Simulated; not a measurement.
# Hf2O6N2, a composed functional: a self-consistent calculation at fixed positions

Program: an electronic-structure code (development build), plane waves with its own PAW datasets. The cell is a known structure type with other elements put in, at an estimated volume. It was generated, and needn't be a real material.

## Input

Lengths are in Å, energies in eV and positions fractional. Keys for the starting density, mixing and convergence are left out.

```yaml
crystal:
  lattice:
    - [4.910249, 0.0, 0.0]
    - [0.0, 4.489148, 0.0]
    - [0.0, 0.0, 4.157292]
  atoms:
    - { symbol: Hf, position: [0.0, 0.5, 0.6] }
    - { symbol: Hf, position: [0.5, 0.0, 0.4] }
    - { symbol: O, position: [0.0, 0.0, 0.26] }
    - { symbol: O, position: [0.5, 0.5, 0.74] }
    - { symbol: O, position: [0.19, 0.0, 0.87] }
    - { symbol: O, position: [0.81, 0.0, 0.87] }
    - { symbol: O, position: [0.69, 0.5, 0.13] }
    - { symbol: O, position: [0.31, 0.5, 0.13] }
    - { symbol: "N", position: [0.0, 0.0, 0.0] }
    - { symbol: "N", position: [0.5, 0.5, 0.0] }
kpoints:
  mp_grid: { grid: [2, 3, 3], shift: [0, 0, 0] }
magnetization:
  spin_polarized: false
scf:
  occupations: { method: fermi_dirac }
hamiltonian:
  pseudopotentials: { kind: paw }
  xc:
    exchange: pbe
    correlation: pbe
    exx: [{ coeff: 0.364, omega: 0.832 }, { coeff: 0.056 }]
basis:
  ecutwfc: 420
```

## Result

The hybrid ran on the mesh above. Its free energy and density were then corrected to a 4×4×4 mesh, by adding the change that a PBE run showed between the two meshes.

- Free energy: -35582.3600 eV per cell, -3558.2360 eV per atom (its zero depends on the PAW datasets)
- Valence electrons: 98
- k-points at the start of the run: 8
- Spin: not polarised

Electrons near each atom are the smooth valence density's integral over a sphere (radii in Å: Hf 1.40, O 0.95, N 1.02). The spheres may overlap, only waves up to 11 Å⁻¹ are summed, and the values aren't ionic charges.

| Atom | Electrons |
|---|---|
| Hf 1 | 23.87 |
| Hf 2 | 23.87 |
| O 3 | 6.60 |
| O 4 | 6.60 |
| O 5 | 6.62 |
| O 6 | 6.62 |
| O 7 | 6.62 |
| O 8 | 6.62 |
| N 9 | 9.32 |
| N 10 | 9.32 |

Long-wave Fourier components of the smooth valence density, as its integral over the cell times exp(-iG·r), in electrons:

| h k l | d, Å | Re | Im |
|---|---|---|---|
| 0 0 1 | 4.157 | -12.8 | 0.00 |
| 1 1 0 | 3.313 | -14.2 | 0.00 |
| 1 -1 0 | 3.313 | -14.2 | 0.00 |
| 1 0 1 | 3.173 | 0.00 | 16.9 |
| 1 0 -1 | 3.173 | 0.00 | -16.9 |
| 0 1 1 | 3.050 | 0.00 | -16.5 |
| 0 1 -1 | 3.050 | 0.00 | 16.5 |
| 1 1 1 | 2.591 | 34.0 | 0.00 |
| 1 1 -1 | 2.591 | 34.0 | 0.00 |
| 1 -1 1 | 2.591 | 34.0 | 0.00 |
| 1 -1 -1 | 2.591 | 34.0 | 0.00 |
| 2 0 0 | 2.455 | 30.9 | 0.00 |
| 0 2 0 | 2.245 | 52.5 | 0.00 |
| 2 0 1 | 2.114 | -23.8 | 0.00 |

This state isn't known to be the ground state.
